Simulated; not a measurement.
# Cl4Se4Nb2, a composed functional: a self-consistent calculation at fixed positions

Program: an electronic-structure code (development build), plane waves with its own PAW datasets. The cell is strained, with displaced atoms. It was generated, and needn't be a real material.

## Input

Lengths are in Å, energies in eV and positions fractional. Keys for the starting density, mixing and convergence are left out.

```yaml
crystal:
  lattice:
    - [6.426509, -0.08003, -0.039932]
    - [-3.280944, 5.871189, 0.058983]
    - [-2.738864, 1.900894, 6.801773]
  atoms:
    - { symbol: Cl, position: [0.567856, 0.343045, 0.216276] }
    - { symbol: Cl, position: [0.41391, 0.654, 0.782888] }
    - { symbol: Se, position: [0.918876, 0.106281, 0.66611] }
    - { symbol: Se, position: [0.090209, 0.897706, 0.330096] }
    - { symbol: Cl, position: [0.168216, 0.507272, 0.220516] }
    - { symbol: Cl, position: [0.826831, 0.488081, 0.782894] }
    - { symbol: Se, position: [0.284253, 0.045252, 0.865245] }
    - { symbol: Se, position: [0.740407, 0.945732, 0.155704] }
    - { symbol: Nb, position: [0.123293, 0.248892, 0.014874] }
    - { symbol: Nb, position: [0.871586, 0.750699, 0.001325] }
kpoints:
  mp_grid: { grid: [4, 3, 3], shift: [0.0, 0.5, 0.0] }
magnetization:
  spin_polarized: false
scf:
  occupations: { method: gaussian, width: 0.1352 }
  lower_state_search: "off"
hamiltonian:
  pseudopotentials: { kind: paw }
  xc: { exchange: { b88: 0.5, rpw86: 0.5 }, correlation: pbe }
basis:
  ecutwfc: 420
```

## Result

- Free energy: -35490.6105 eV per cell, -3549.0611 eV per atom (its zero depends on the PAW datasets)
- Energy extrapolated to zero smearing: -35490.6105 eV per cell
- Valence electrons: 118
- k-points at the start of the run: 19
- Spin: not polarised

Electrons near each atom are the smooth valence density's integral over a sphere (radii in Å: Cl 1.28, Se 1.40, Nb 1.40). The spheres may overlap, only waves up to 11 Å⁻¹ are summed, and the values aren't ionic charges.

| Atom | Electrons |
|---|---|
| Cl 1 | 6.23 |
| Cl 2 | 6.20 |
| Se 3 | 14.91 |
| Se 4 | 15.11 |
| Cl 5 | 6.20 |
| Cl 6 | 6.18 |
| Se 7 | 14.96 |
| Se 8 | 15.17 |
| Nb 9 | 11.21 |
| Nb 10 | 11.17 |

Long-wave Fourier components of the smooth valence density, as its integral over the cell times exp(-iG·r), in electrons:

| h k l | d, Å | Re | Im |
|---|---|---|---|
| 0 0 1 | 6.772 | 30.5 | -2.44 |
| 0 1 0 | 5.611 | 31.1 | 0.25 |
| 1 0 0 | 5.443 | 30.0 | -0.66 |
| 1 -1 -1 | 5.380 | 13.4 | 1.56 |
| 1 -1 0 | 5.090 | 24.6 | -0.41 |
| 0 1 1 | 5.046 | 14.1 | -0.96 |
| 1 0 -1 | 4.768 | -5.14 | 1.08 |
| 1 0 1 | 3.860 | 2.57 | -2.44 |
| 0 1 -1 | 3.839 | -9.19 | 1.39 |
| 1 -1 -2 | 3.674 | -33.2 | 1.73 |
| 1 -1 1 | 3.405 | 6.94 | -4.35 |
| 0 0 2 | 3.386 | -17.8 | -0.97 |
| 1 -2 -1 | 3.359 | 6.04 | -0.53 |
| 0 1 2 | 3.326 | -12.2 | -0.33 |

This state isn't known to be the ground state.
